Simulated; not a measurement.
# Pd4In4Eu4, PBE: a self-consistent calculation at fixed positions

Program: an electronic-structure code (development build), plane waves with its own PAW datasets. The cell matches entry 1524227 of the Crystallography Open Database, at 0.988 times its volume per atom.

## Input

Lengths are in Å, energies in eV and positions fractional. Keys for the starting density, mixing and convergence are left out.

```yaml
crystal:
  lattice:
    - [7.443232, 0.0, 0.0]
    - [0.0, 4.445623, 0.0]
    - [0.0, 0.0, 8.493889]
  atoms:
    - { symbol: Pd, position: [0.1417, 0.25, 0.0623] }
    - { symbol: Pd, position: [0.3583, 0.75, 0.5623] }
    - { symbol: Pd, position: [0.6417, 0.25, 0.4377] }
    - { symbol: Pd, position: [0.8583, 0.75, 0.9377] }
    - { symbol: In, position: [0.2717, 0.25, 0.3741] }
    - { symbol: In, position: [0.2283, 0.75, 0.8741] }
    - { symbol: In, position: [0.7717, 0.25, 0.1259] }
    - { symbol: In, position: [0.7283, 0.75, 0.6259] }
    - { symbol: Eu, position: [0.0348, 0.25, 0.6771] }
    - { symbol: Eu, position: [0.4652, 0.75, 0.1771] }
    - { symbol: Eu, position: [0.5348, 0.25, 0.8229] }
    - { symbol: Eu, position: [0.9652, 0.75, 0.3229] }
kpoints:
  mp_grid: { grid: [3, 4, 2], shift: [0.0, 0.5, 0.0] }
magnetization:
  spin_polarized: false
scf:
  occupations: { method: fermi_dirac }
  lower_state_search: "off"
hamiltonian:
  pseudopotentials: { kind: paw }
  xc: pbe
basis:
  ecutwfc: 420
```

## Result

- Free energy: -85329.2138 eV per cell, -7110.7678 eV per atom (its zero depends on the PAW datasets)
- Energy extrapolated to zero smearing: -85327.4680 eV per cell
- Valence electrons: 192
- k-points at the start of the run: 8
- Spin: not polarised

Electrons near each atom are the smooth valence density's integral over a sphere (radii in Å: Pd 1.40, In 1.40, Eu 1.40). The spheres may overlap, only waves up to 11 Å⁻¹ are summed, and the values aren't ionic charges.

| Atom | Electrons |
|---|---|
| Pd 1 | 17.20 |
| Pd 2 | 17.20 |
| Pd 3 | 17.20 |
| Pd 4 | 17.20 |
| In 5 | 11.64 |
| In 6 | 11.64 |
| In 7 | 11.64 |
| In 8 | 11.64 |
| Eu 9 | 14.74 |
| Eu 10 | 14.74 |
| Eu 11 | 14.74 |
| Eu 12 | 14.74 |

Long-wave Fourier components of the smooth valence density, as its integral over the cell times exp(-iG·r), in electrons:

| h k l | d, Å | Re | Im |
|---|---|---|---|
| 1 0 1 | 5.598 | 16.8 | 0.00 |
| 1 0 -1 | 5.598 | 16.8 | 0.00 |
| 0 0 2 | 4.247 | 10.4 | 0.00 |
| 0 1 1 | 3.939 | -5.38 | 0.00 |
| 0 1 -1 | 3.939 | 5.38 | 0.00 |
| 2 0 0 | 3.722 | -4.56 | 0.00 |
| 1 0 2 | 3.689 | -2.03 | 0.00 |
| 1 0 -2 | 3.689 | 2.03 | 0.00 |
| 1 1 1 | 3.481 | -9.44 | 0.00 |
| 1 1 -1 | 3.481 | -9.44 | 0.00 |
| 1 -1 1 | 3.481 | 9.44 | 0.00 |
| 1 -1 -1 | 3.481 | 9.44 | 0.00 |
| 2 0 1 | 3.409 | 3.55 | 0.00 |
| 2 0 -1 | 3.409 | -3.55 | 0.00 |

This state isn't known to be the ground state.
